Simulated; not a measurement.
# RuO3Ca2, r2SCAN with spin-orbit coupling: a self-consistent calculation at fixed positions

Program: an electronic-structure code (development build), plane waves with its own PAW datasets. The cell is a known structure type with other elements put in, at an estimated volume. It was generated, and needn't be a real material.

## Input

Lengths are in Å, energies in eV and positions fractional. Keys for the starting density, mixing and convergence are left out.

```yaml
crystal:
  lattice:
    - [2.467951, 2.327192, 0.0]
    - [2.467951, -2.327192, 0.0]
    - [1.567768, 0.0, -10.960858]
  atoms:
    - { symbol: Ru, position: [0.702, 0.702, 0.495], spin: 2, spin_axis: [0.14159, 0.0, -0.98993] }
    - { symbol: O, position: [0.183, 0.183, 0.503] }
    - { symbol: O, position: [0.837, 0.837, 0.323] }
    - { symbol: Ca, position: [0.312, 0.312, 0.273] }
    - { symbol: Ca, position: [0.182, 0.182, 0.719] }
    - { symbol: O, position: [0.718, 0.718, 0.662] }
kpoints:
  mp_grid: { grid: [5, 5, 2], shift: [0.5, 0.5, 0.5] }
magnetization:
  noncollinear: true
  spin_orbit: true
scf:
  occupations: { method: fermi_dirac }
hamiltonian:
  pseudopotentials: { kind: paw_fr }
  xc: r2scan
basis:
  ecutwfc: 500
```

## Result

- Free energy: -11234.3486 eV per cell, -1872.3914 eV per atom (its zero depends on the PAW datasets)
- Energy extrapolated to zero smearing: -11234.2986 eV per cell
- Valence electrons: 54
- k-points at the start of the run: 25
- Spin: spinor wavefunctions
- Total spin moment of the cell: about (0.3, 0.0, -2.5) μB

Electrons near each atom are the smooth valence density's integral over a sphere (radii in Å: Ru 1.40, O 0.95, Ca 1.40). The spheres may overlap, only waves up to 11 Å⁻¹ are summed, and the values aren't ionic charges. The spin moments are the program's own, under a smooth weight round each atom that overlaps its neighbours', so an atom can show some of a neighbour's spin and they needn't add up to the total.

| Atom | Electrons | Spin moment (x, y, z), μB |
|---|---|---|
| Ru 1 | 15.24 | 0.26, 0.00, -1.79 |
| O 2 | 5.59 | 0.03, 0.00, -0.22 |
| O 3 | 5.74 | 0.04, 0.00, -0.25 |
| Ca 4 | 8.47 | 0.00, 0.00, -0.01 |
| Ca 5 | 8.47 | 0.00, 0.00, 0.00 |
| O 6 | 5.76 | 0.04, 0.00, -0.29 |

Long-wave Fourier components of the smooth valence density, as its integral over the cell times exp(-iG·r), in electrons:

| h k l | d, Å | Re | Im |
|---|---|---|---|
| 0 0 1 | 10.961 | -30.1 | -0.72 |
| 0 0 2 | 5.480 | -1.73 | -0.66 |
| 0 0 3 | 3.654 | 0.52 | 1.18 |
| 0 1 0 | 3.370 | 0.64 | 3.28 |
| 1 0 0 | 3.370 | 0.64 | 3.28 |
| 0 1 1 | 3.313 | 0.29 | -6.09 |
| 1 0 1 | 3.313 | 0.29 | -6.09 |
| 0 1 -1 | 3.136 | 0.37 | -9.14 |
| 1 0 -1 | 3.136 | 0.37 | -9.14 |
| 0 1 2 | 3.005 | -2.43 | 11.2 |
| 1 0 2 | 3.005 | -2.43 | 11.2 |
| 0 1 -2 | 2.753 | -1.73 | 8.54 |
| 1 0 -2 | 2.753 | -1.73 | 8.54 |
| 0 0 4 | 2.740 | 17.6 | 0.95 |

This state isn't known to be the ground state.
